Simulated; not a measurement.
# YO6KBaNb, a composed functional: a self-consistent calculation at fixed positions

Program: an electronic-structure code (development build), plane waves with its own PAW datasets. The cell is a crystal's, with a point defect. It was generated, and needn't be a real material.

## Input

Lengths are in Å, energies in eV and positions fractional. Keys for the starting density, mixing and convergence are left out.

```yaml
crystal:
  lattice:
    - [0.027368, 4.160286, 4.188336]
    - [4.143899, 0.020512, 4.195191]
    - [4.12001, 4.143251, 0.044402]
  atoms:
    - { symbol: "Y", position: [0.01491, 0.934069, 0.004902] }
    - { symbol: O, position: [0.772108, 0.252322, 0.275608] }
    - { symbol: O, position: [0.279219, 0.710745, 0.247377] }
    - { symbol: O, position: [0.246925, 0.707543, 0.761565] }
    - { symbol: O, position: [0.717014, 0.275249, 0.74672] }
    - { symbol: O, position: [0.285466, 0.217118, 0.708594] }
    - { symbol: O, position: [0.799617, 0.653174, 0.281681] }
    - { symbol: K, position: [0.251808, 0.246577, 0.330497] }
    - { symbol: Ba, position: [0.800732, 0.72758, 0.713844] }
    - { symbol: Nb, position: [0.488281, 0.517493, 0.478168] }
kpoints:
  mp_grid: { grid: [4, 4, 4], shift: [0.0, 0.0, 0.5] }
magnetization:
  spin_polarized: false
scf:
  occupations: { method: fermi_dirac }
  lower_state_search: "off"
hamiltonian:
  pseudopotentials: { kind: paw }
  xc:
    exchange: { pbe: { weight: 1.0, kappa: 0.75, mu: 0.2461 } }
    correlation: lyp
basis:
  ecutwfc: 420
```

## Result

- Free energy: -19371.6656 eV per cell, -1937.1666 eV per atom (its zero depends on the PAW datasets)
- Energy extrapolated to zero smearing: -19371.5687 eV per cell
- Valence electrons: 79
- k-points at the start of the run: 32
- Spin: not polarised

Electrons near each atom are the smooth valence density's integral over a sphere (radii in Å: Y 1.40, O 0.95, K 1.40, Ba 1.40, Nb 1.40). The spheres may overlap, only waves up to 11 Å⁻¹ are summed, and the values aren't ionic charges.

| Atom | Electrons |
|---|---|
| Y 1 | 9.50 |
| O 2 | 5.66 |
| O 3 | 5.86 |
| O 4 | 5.84 |
| O 5 | 5.63 |
| O 6 | 5.67 |
| O 7 | 5.79 |
| K 8 | 8.04 |
| Ba 9 | 7.40 |
| Nb 10 | 12.28 |

Long-wave Fourier components of the smooth valence density, as its integral over the cell times exp(-iG·r), in electrons:

| h k l | d, Å | Re | Im |
|---|---|---|---|
| 1 1 1 | 4.819 | -0.40 | 1.40 |
| 0 1 0 | 4.788 | -8.77 | 2.18 |
| 1 0 0 | 4.777 | -0.60 | -2.65 |
| 0 0 1 | 4.751 | -9.28 | -1.49 |
| 1 1 0 | 4.169 | 14.2 | 2.67 |
| 1 0 1 | 4.141 | 14.5 | 0.02 |
| 0 1 1 | 4.118 | 14.0 | 8.93 |
| 2 1 1 | 2.951 | 9.84 | -1.92 |
| 1 2 1 | 2.948 | 11.2 | -2.81 |
| 0 1 -1 | 2.925 | 10.8 | 1.71 |
| 1 1 2 | 2.921 | 8.12 | 1.91 |
| 1 -1 0 | 2.919 | 8.52 | -6.46 |
| 1 0 -1 | 2.912 | 10.1 | 1.92 |
| 2 2 1 | 2.525 | -6.51 | 0.82 |

This state isn't known to be the ground state.
